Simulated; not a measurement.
# O8Ta2Y2, a composed functional: a self-consistent calculation at fixed positions

Program: an electronic-structure code (development build), plane waves with its own PAW datasets. The cell is a known structure type with other elements put in, at an estimated volume. It was generated, and needn't be a real material.

## Input

Lengths are in Å, energies in eV and positions fractional. Keys for the starting density, mixing and convergence are left out.

```yaml
crystal:
  lattice:
    - [5.265556, 0.0, 0.0]
    - [0.0, 5.450454, 0.0]
    - [-0.538765, 0.0, 5.058079]
  atoms:
    - { symbol: O, position: [0.0995, 0.0844, 0.2505] }
    - { symbol: O, position: [0.4005, 0.0844, 0.7495] }
    - { symbol: O, position: [0.9005, 0.9156, 0.7495] }
    - { symbol: O, position: [0.5995, 0.9156, 0.2505] }
    - { symbol: O, position: [0.5018, 0.433, 0.2704] }
    - { symbol: O, position: [0.9982, 0.433, 0.7296] }
    - { symbol: O, position: [0.4982, 0.567, 0.7296] }
    - { symbol: O, position: [0.0018, 0.567, 0.2704] }
    - { symbol: Ta, position: [0.25, 0.3038, 0.0] }
    - { symbol: Ta, position: [0.75, 0.6962, 0.0] }
    - { symbol: "Y", position: [0.25, 0.7681, 0.5] }
    - { symbol: "Y", position: [0.75, 0.2319, 0.5] }
kpoints:
  mp_grid: { grid: [4, 4, 4], shift: [0.5, 0.0, 0.0] }
magnetization:
  spin_polarized: false
scf:
  occupations: { method: fermi_dirac }
  lower_state_search: "off"
hamiltonian:
  pseudopotentials: { kind: paw }
  xc: { exchange: { slater: 0.41, rpbe: 0.59 }, correlation: lda }
basis:
  ecutwfc: 420
```

## Result

- Free energy: -32007.6725 eV per cell, -2667.3060 eV per atom (its zero depends on the PAW datasets)
- Energy extrapolated to zero smearing: -32007.6725 eV per cell
- Valence electrons: 96
- k-points at the start of the run: 24
- Spin: not polarised

Electrons near each atom are the smooth valence density's integral over a sphere (radii in Å: O 0.95, Ta 1.40, Y 1.40). The spheres may overlap, only waves up to 11 Å⁻¹ are summed, and the values aren't ionic charges.

| Atom | Electrons |
|---|---|
| O 1 | 5.74 |
| O 2 | 5.74 |
| O 3 | 5.74 |
| O 4 | 5.74 |
| O 5 | 5.86 |
| O 6 | 5.86 |
| O 7 | 5.86 |
| O 8 | 5.86 |
| Ta 9 | 11.63 |
| Ta 10 | 11.63 |
| Y 11 | 9.39 |
| Y 12 | 9.39 |

Long-wave Fourier components of the smooth valence density, as its integral over the cell times exp(-iG·r), in electrons:

| h k l | d, Å | Re | Im |
|---|---|---|---|
| 0 1 0 | 5.450 | -5.65 | 0.00 |
| 0 0 1 | 5.058 | 0.25 | 0.00 |
| 1 1 0 | 3.776 | -7.99 | 0.00 |
| 1 -1 0 | 3.776 | 7.99 | 0.00 |
| 0 1 1 | 3.708 | -4.30 | 0.00 |
| 0 1 -1 | 3.708 | -4.30 | 0.00 |
| 1 1 -1 | 3.143 | -23.8 | 0.00 |
| 1 -1 -1 | 3.143 | 23.8 | 0.00 |
| 1 1 1 | 2.921 | -22.1 | 0.00 |
| 1 -1 1 | 2.921 | 22.1 | 0.00 |
| 0 2 0 | 2.725 | 1.36 | 0.00 |
| 2 0 0 | 2.618 | 1.76 | 0.00 |
| 0 0 2 | 2.529 | -12.6 | 0.00 |
| 2 0 -1 | 2.433 | 11.5 | 0.00 |

This state isn't known to be the ground state.
